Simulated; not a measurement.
# TaGe2, r2SCAN: a self-consistent calculation at fixed positions

Program: an electronic-structure code (development build), plane waves with its own PAW datasets. The cell is a known structure type with other elements put in, then strained and with its atoms displaced. It was generated, and needn't be a real material.

## Input

Lengths are in Å, energies in eV and positions fractional. Keys for the starting density, mixing and convergence are left out.

```yaml
crystal:
  lattice:
    - [0.005481, 3.208332, 0.014771]
    - [3.422482, 0.005481, -0.013141]
    - [1.731635, 1.587063, -4.428604]
  atoms:
    - { symbol: Ta, position: [0.017023, 0.99942, 0.018421] }
    - { symbol: Ge, position: [0.406239, 0.31274, 0.35648] }
    - { symbol: Ge, position: [0.655693, 0.614566, 0.679964] }
kpoints:
  mp_grid: { grid: [6, 6, 4], shift: [0.0, 0.0, 0.0] }
magnetization:
  spin_polarized: false
scf:
  occupations: { method: fermi_dirac }
  lower_state_search: "off"
hamiltonian:
  pseudopotentials: { kind: paw }
  xc: r2scan
basis:
  ecutwfc: 500
```

## Result

- Free energy: -18550.1354 eV per cell, -6183.3785 eV per atom (its zero depends on the PAW datasets)
- Energy extrapolated to zero smearing: -18550.1179 eV per cell
- Valence electrons: 41
- k-points at the start of the run: 76
- Spin: not polarised

Electrons near each atom are the smooth valence density's integral over a sphere (radii in Å: Ta 1.40, Ge 1.40). The spheres may overlap, only waves up to 11 Å⁻¹ are summed, and the values aren't ionic charges.

| Atom | Electrons |
|---|---|
| Ta 1 | 11.20 |
| Ge 2 | 13.21 |
| Ge 3 | 13.22 |

Long-wave Fourier components of the smooth valence density, as its integral over the cell times exp(-iG·r), in electrons:

| h k l | d, Å | Re | Im |
|---|---|---|---|
| 0 0 1 | 4.429 | -2.83 | 0.31 |
| 0 1 1 | 3.201 | -0.62 | -1.69 |
| 0 1 0 | 3.184 | -4.36 | -2.64 |
| 1 0 0 | 3.025 | -6.99 | 1.97 |
| 1 0 1 | 3.008 | 2.20 | -0.10 |
| 1 1 1 | 2.345 | 19.6 | -2.22 |
| 1 -1 0 | 2.337 | 19.3 | -7.14 |
| 0 1 2 | 2.244 | 19.9 | -0.97 |
| 0 1 -1 | 2.227 | 19.0 | 5.81 |
| 0 0 2 | 2.215 | -2.83 | 0.65 |
| 1 0 -1 | 2.183 | 19.1 | -1.18 |
| 1 0 2 | 2.163 | 17.2 | -7.38 |
| 1 -1 -1 | 2.077 | -1.80 | 1.74 |
| 1 1 0 | 2.073 | 1.21 | -0.45 |

This state isn't known to be the ground state.
